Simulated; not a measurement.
# YbIn5CoSn6Gd2, r2SCAN: a self-consistent calculation at fixed positions

Program: an electronic-structure code (development build), plane waves with its own PAW datasets. The cell is a stack of two films. It was generated, and needn't be a real material.

## Input

Lengths are in Å, energies in eV and positions fractional. Keys for the starting density, mixing and convergence are left out.

```yaml
crystal:
  lattice:
    - [4.624528, -0.05614, -0.100869]
    - [-0.05614, 4.553776, 0.013196]
    - [-0.38305, 0.050112, 18.15517]
  atoms:
    - { symbol: Yb, position: [0.441995, 0.033277, 0.064527] }
    - { symbol: In, position: [0.94047, 0.535941, 0.065474] }
    - { symbol: In, position: [0.947015, 0.025485, 0.187996] }
    - { symbol: In, position: [0.415621, 0.520887, 0.1923] }
    - { symbol: In, position: [0.959922, 0.040457, 0.349931] }
    - { symbol: In, position: [0.449919, 0.524235, 0.349053] }
    - { symbol: Co, position: [0.430603, 0.066216, 0.272335] }
    - { symbol: Sn, position: [0.935044, 0.379062, 0.625949] }
    - { symbol: Sn, position: [0.938024, 0.40609, 0.904381] }
    - { symbol: Sn, position: [0.921135, 0.915835, 0.497465] }
    - { symbol: Sn, position: [0.937182, 0.890101, 0.769073] }
    - { symbol: Sn, position: [0.455442, 0.912578, 0.639096] }
    - { symbol: Sn, position: [0.479364, 0.906745, 0.912348] }
    - { symbol: Gd, position: [0.461235, 0.441277, 0.492859] }
    - { symbol: Gd, position: [0.466855, 0.38161, 0.76529] }
kpoints:
  mp_grid: { grid: [4, 4, 1], shift: [0.5, 0.5, 0.0] }
magnetization:
  spin_polarized: false
scf:
  occupations: { method: fermi_dirac }
  lower_state_search: standard
hamiltonian:
  pseudopotentials: { kind: paw }
  xc: r2scan
basis:
  ecutwfc: 500
```

## Result

- Free energy: -101907.6925 eV per cell, -6793.8462 eV per atom (its zero depends on the PAW datasets)
- Energy extrapolated to zero smearing: -101907.4939 eV per cell
- Valence electrons: 226
- k-points at the start of the run: 8
- Spin: not polarised

Electrons near each atom are the smooth valence density's integral over a sphere (radii in Å: Yb 1.40, In 1.40, Co 1.39, Sn 1.40, Gd 1.40). The spheres may overlap, only waves up to 11 Å⁻¹ are summed, and the values aren't ionic charges.

| Atom | Electrons |
|---|---|
| Yb 1 | 22.07 |
| In 2 | 11.50 |
| In 3 | 11.51 |
| In 4 | 11.55 |
| In 5 | 11.50 |
| In 6 | 11.65 |
| Co 7 | 16.68 |
| Sn 8 | 12.22 |
| Sn 9 | 12.18 |
| Sn 10 | 12.34 |
| Sn 11 | 12.24 |
| Sn 12 | 12.23 |
| Sn 13 | 12.24 |
| Gd 14 | 15.95 |
| Gd 15 | 15.87 |

Long-wave Fourier components of the smooth valence density, as its integral over the cell times exp(-iG·r), in electrons:

| h k l | d, Å | Re | Im |
|---|---|---|---|
| 0 0 1 | 18.142 | 2.05 | -10.1 |
| 0 0 2 | 9.071 | -8.38 | -8.25 |
| 0 0 3 | 6.047 | -1.82 | -4.14 |
| 1 0 0 | 4.620 | -30.5 | -4.99 |
| 0 1 0 | 4.553 | 19.0 | -13.0 |
| 0 0 4 | 4.536 | 7.66 | -16.8 |
| 1 0 -1 | 4.524 | 9.75 | -15.2 |
| 1 0 1 | 4.432 | -16.9 | 9.19 |
| 0 1 1 | 4.421 | 6.50 | -16.4 |
| 0 1 -1 | 4.411 | 14.8 | 17.8 |
| 1 0 -2 | 4.190 | 8.96 | 5.88 |
| 0 1 2 | 4.077 | -7.93 | 1.47 |
| 0 1 -2 | 4.061 | -7.58 | 13.2 |
| 1 0 2 | 4.048 | 3.63 | 8.09 |

This state isn't known to be the ground state.
